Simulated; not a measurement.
# Hg2Au2Sn2, a composed functional: a self-consistent calculation at fixed positions

Program: an electronic-structure code (development build), plane waves with its own PAW datasets. The cell is a known structure type with other elements put in, then strained and with its atoms displaced. It was generated, and needn't be a real material.

## Input

Lengths are in Å, energies in eV and positions fractional. Keys for the starting density, mixing and convergence are left out.

```yaml
crystal:
  lattice:
    - [4.551127, 0.058861, 0.093637]
    - [-2.224588, 3.934718, -0.069391]
    - [0.187217, -0.052112, 9.347944]
  atoms:
    - { symbol: Hg, position: [0.355689, 0.629677, 0.261825] }
    - { symbol: Hg, position: [0.5625, 0.27628, 0.742367] }
    - { symbol: Au, position: [0.026398, 0.015662, 0.015049] }
    - { symbol: Au, position: [0.015488, 0.942559, 0.48439] }
    - { symbol: Sn, position: [0.372585, 0.68281, 0.758385] }
    - { symbol: Sn, position: [0.651813, 0.314051, 0.241567] }
kpoints:
  mp_grid: { grid: [5, 5, 2], shift: [0.0, 0.0, 0.0] }
magnetization:
  spin_polarized: false
scf:
  occupations: { method: cold, width: 0.0465 }
  lower_state_search: "off"
hamiltonian:
  pseudopotentials: { kind: paw }
  xc: { exchange: { rpbe: 0.52, b88: 0.48 }, correlation: lyp }
basis:
  ecutwfc: 420
```

## Result

- Free energy: -66042.2102 eV per cell, -11007.0350 eV per atom (its zero depends on the PAW datasets)
- Energy extrapolated to zero smearing: -66042.2096 eV per cell
- Valence electrons: 106
- k-points at the start of the run: 26
- Spin: not polarised

Electrons near each atom are the smooth valence density's integral over a sphere (radii in Å: Hg 1.40, Au 1.40, Sn 1.40). The spheres may overlap, only waves up to 11 Å⁻¹ are summed, and the values aren't ionic charges.

| Atom | Electrons |
|---|---|
| Hg 1 | 18.79 |
| Hg 2 | 18.88 |
| Au 3 | 17.66 |
| Au 4 | 17.65 |
| Sn 5 | 12.45 |
| Sn 6 | 12.33 |

Long-wave Fourier components of the smooth valence density, as its integral over the cell times exp(-iG·r), in electrons:

| h k l | d, Å | Re | Im |
|---|---|---|---|
| 0 0 1 | 9.342 | -0.93 | -3.44 |
| 0 0 2 | 4.671 | -23.2 | 0.94 |
| 1 0 0 | 3.989 | -7.44 | -8.89 |
| 0 1 0 | 3.963 | 6.89 | -0.34 |
| 1 -1 0 | 3.900 | 12.5 | -6.25 |
| 1 0 1 | 3.709 | -2.16 | -8.51 |
| 0 1 -1 | 3.664 | -6.48 | -11.0 |
| 1 -1 1 | 3.653 | 12.0 | 2.61 |
| 0 1 1 | 3.632 | 8.96 | -1.45 |
| 1 0 -1 | 3.630 | 3.25 | 7.79 |
| 1 -1 -1 | 3.548 | -9.39 | 6.76 |
| 0 0 3 | 3.114 | 2.07 | -7.10 |
| 1 0 2 | 3.079 | 56.6 | 1.14 |
| 1 -1 2 | 3.056 | 30.5 | -6.75 |

This state isn't known to be the ground state.
